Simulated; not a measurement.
# CoCl3Cs, r2SCAN: a self-consistent calculation at fixed positions

Program: an electronic-structure code (development build), plane waves with its own PAW datasets. The cell is a known structure type with other elements put in, at an estimated volume. It was generated, and needn't be a real material.

## Input

Lengths are in Å, energies in eV and positions fractional. Keys for the starting density, mixing and convergence are left out.

```yaml
crystal:
  lattice:
    - [4.99828151, 0.0, 0.0]
    - [0.0, 4.99828151, 0.0]
    - [0.0, 0.0, 4.99828151]
  atoms:
    - { symbol: Co, position: [0.0, 0.0, 0.0], spin: 3.0 }
    - { symbol: Cl, position: [0.5, 0.0, 0.0] }
    - { symbol: Cl, position: [0.0, 0.5, 0.0] }
    - { symbol: Cl, position: [0.0, 0.0, 0.5] }
    - { symbol: Cs, position: [0.5, 0.5, 0.5] }
kpoints:
  mp_grid: { grid: [4, 4, 4], shift: [0.0, 0.0, 0.0] }
magnetization:
  spin_polarized: true
scf:
  occupations: { method: fermi_dirac }
hamiltonian:
  pseudopotentials: { kind: paw }
  xc: r2scan
basis:
  ecutwfc: 500
```

## Result

- Free energy: -14075.5652 eV per cell, -2815.1130 eV per atom (its zero depends on the PAW datasets)
- Energy extrapolated to zero smearing: -14075.5648 eV per cell
- Valence electrons: 47
- k-points at the start of the run: 36 (the crystal's symmetry wasn't imposed)
- Spin: collinear
- Total spin moment of the cell: about 3.0 μB

Electrons near each atom are the smooth valence density's integral over a sphere (radii in Å: Co 1.39, Cl 1.28, Cs 1.40). The spheres may overlap, only waves up to 11 Å⁻¹ are summed, and the values aren't ionic charges. The spin moments are the program's own, from other spheres that don't overlap.

| Atom | Electrons | Spin moment, μB |
|---|---|---|
| Co 1 | 15.88 | 2.68 |
| Cl 2 | 6.27 | 0.07 |
| Cl 3 | 6.27 | 0.07 |
| Cl 4 | 6.27 | 0.07 |
| Cs 5 | 6.74 | 0.00 |

Long-wave Fourier components of the smooth valence density, as the integral over the cell of the density times exp(-iG·r), in electrons:

| h k l | d, Å | Re | Im |
|---|---|---|---|
| 0 0 1 | 4.998 | 14.4 | 0.00 |
| 0 1 0 | 4.998 | 14.4 | 0.00 |
| 1 0 0 | 4.998 | 14.4 | 0.00 |
| 0 1 1 | 3.534 | 12.9 | 0.00 |
| 0 1 -1 | 3.534 | 12.9 | 0.00 |
| 1 0 1 | 3.534 | 12.9 | 0.00 |
| 1 0 -1 | 3.534 | 12.9 | 0.00 |
| 1 1 0 | 3.534 | 12.9 | 0.00 |
| 1 -1 0 | 3.534 | 12.9 | 0.00 |
| 1 1 1 | 2.886 | -0.57 | 0.00 |
| 1 1 -1 | 2.886 | -0.57 | 0.00 |
| 1 -1 1 | 2.886 | -0.57 | 0.00 |
| 1 -1 -1 | 2.886 | -0.58 | 0.00 |
| 0 0 2 | 2.499 | 20.7 | 0.00 |

This state isn't known to be the ground state.
